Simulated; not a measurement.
# Tl4Se4, a composed functional: a self-consistent calculation at fixed positions

Program: an electronic-structure code (development build), plane waves with its own PAW datasets. The cell is a known structure type with other elements put in, then strained and with its atoms displaced. It was generated, and needn't be a real material.

## Input

Lengths are in Å, energies in eV and positions fractional. Keys for the starting density, mixing and convergence are left out.

```yaml
crystal:
  lattice:
    - [-3.865547, 3.717528, 4.442088]
    - [3.885808, -3.456068, 4.243575]
    - [3.734649, 3.325169, -4.2269]
  atoms:
    - { symbol: Tl, position: [0.194161, 0.193183, 0.996357] }
    - { symbol: Tl, position: [0.810471, 0.812092, 0.997649] }
    - { symbol: Tl, position: [0.765345, 0.251495, 0.509043] }
    - { symbol: Tl, position: [0.235602, 0.751397, 0.496744] }
    - { symbol: Se, position: [0.304753, 0.303455, 0.612385] }
    - { symbol: Se, position: [0.330632, 0.693962, 0.024891] }
    - { symbol: Se, position: [0.699204, 0.709792, 0.400532] }
    - { symbol: Se, position: [0.706799, 0.33471, 0.996663] }
kpoints:
  mp_grid: { grid: [3, 3, 4], shift: [0.0, 0.5, 0.5] }
magnetization:
  spin_polarized: false
scf:
  occupations: { method: gaussian, width: 0.0274 }
  lower_state_search: "off"
hamiltonian:
  pseudopotentials: { kind: paw }
  xc: { exchange: pbe, correlation: lyp }
basis:
  ecutwfc: 420
```

## Result

- Free energy: -67593.4636 eV per cell, -8449.1829 eV per atom (its zero depends on the PAW datasets)
- Energy extrapolated to zero smearing: -67593.4628 eV per cell
- Valence electrons: 116
- k-points at the start of the run: 18
- Spin: not polarised

Electrons near each atom are the smooth valence density's integral over a sphere (radii in Å: Tl 1.40, Se 1.40). The spheres may overlap, only waves up to 11 Å⁻¹ are summed, and the values aren't ionic charges.

| Atom | Electrons |
|---|---|
| Tl 1 | 11.18 |
| Tl 2 | 11.18 |
| Tl 3 | 11.17 |
| Tl 4 | 11.17 |
| Se 5 | 14.82 |
| Se 6 | 14.84 |
| Se 7 | 14.84 |
| Se 8 | 14.82 |

Long-wave Fourier components of the smooth valence density, as its integral over the cell times exp(-iG·r), in electrons:

| h k l | d, Å | Re | Im |
|---|---|---|---|
| 0 1 0 | 5.741 | -12.5 | 1.27 |
| 1 0 -1 | 5.706 | -11.3 | -0.07 |
| 1 0 0 | 5.631 | -10.4 | 1.27 |
| 0 1 -1 | 5.306 | -17.6 | 0.05 |
| 1 -1 0 | 5.261 | 9.10 | 1.24 |
| 0 0 1 | 5.076 | 5.70 | -0.24 |
| 1 1 -1 | 4.337 | 19.4 | -3.38 |
| 1 -1 -1 | 3.808 | -4.21 | -2.02 |
| 1 -1 1 | 3.515 | -0.99 | 1.73 |
| 2 0 -1 | 3.416 | 9.42 | 4.14 |
| 1 1 0 | 3.378 | 7.92 | -3.63 |
| 0 2 -1 | 3.281 | 14.0 | 1.04 |
| 1 1 -2 | 3.222 | 8.58 | -0.94 |
| 2 -1 -1 | 3.192 | 21.1 | -2.08 |

This state isn't known to be the ground state.
